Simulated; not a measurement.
# IGd, PBE: a self-consistent calculation at fixed positions

Program: an electronic-structure code (development build), plane waves with its own PAW datasets. The system is an isolated atom, molecule or cluster in a periodic box.

## Input

Lengths are in Å, energies in eV and positions fractional. Keys for the starting density, mixing and convergence are left out.

```yaml
crystal:
  lattice:
    - [8.347534, 0.0, 0.0]
    - [0.0, 10.995867, 0.0]
    - [0.0, 0.0, 11.11645]
  atoms:
    - { symbol: I, position: [0.729111, 0.863994, 0.525309] }
    - { symbol: Gd, position: [0.536426, 0.653206, 0.28058] }
kpoints:
  mp_grid: { grid: [1, 1, 1], shift: [0.0, 0.0, 0.0] }
magnetization:
  spin_polarized: false
scf:
  occupations: { method: fermi_dirac }
  lower_state_search: "off"
hamiltonian:
  pseudopotentials: { kind: paw }
  xc: pbe
basis:
  ecutwfc: 420
```

## Result

- Free energy: -16836.6377 eV per cell, -8418.3188 eV per atom (its zero depends on the PAW datasets)
- Energy extrapolated to zero smearing: -16836.0910 eV per cell
- Valence electrons: 35
- k-points at the start of the run: 1
- Spin: not polarised

Electrons near each atom are the smooth valence density's integral over a sphere (radii in Å: I 1.40, Gd 1.40). The spheres may overlap, only waves up to 11 Å⁻¹ are summed, and the values aren't ionic charges.

| Atom | Electrons |
|---|---|
| I 1 | 15.03 |
| Gd 2 | 15.72 |

Long-wave Fourier components of the smooth valence density, as its integral over the cell times exp(-iG·r), in electrons:

| h k l | d, Å | Re | Im |
|---|---|---|---|
| 0 0 1 | 11.116 | -19.7 | -13.7 |
| 0 1 0 | 10.996 | 1.44 | 26.2 |
| 1 0 0 | 8.348 | -17.7 | 19.6 |
| 0 1 1 | 7.817 | 2.30 | -3.85 |
| 0 1 -1 | 7.817 | -19.5 | -24.9 |
| 1 0 1 | 6.675 | 5.92 | -1.37 |
| 1 0 -1 | 6.675 | 3.79 | -30.1 |
| 1 1 0 | 6.649 | -7.16 | -5.82 |
| 1 -1 0 | 6.649 | 21.6 | 21.7 |
| 1 1 1 | 5.706 | -3.53 | -12.6 |
| 1 1 -1 | 5.706 | 25.7 | 1.96 |
| 1 -1 1 | 5.706 | -3.67 | -22.0 |
| 1 -1 -1 | 5.706 | -19.7 | -3.45 |
| 0 0 2 | 5.558 | 0.23 | 1.02 |

This state isn't known to be the ground state.
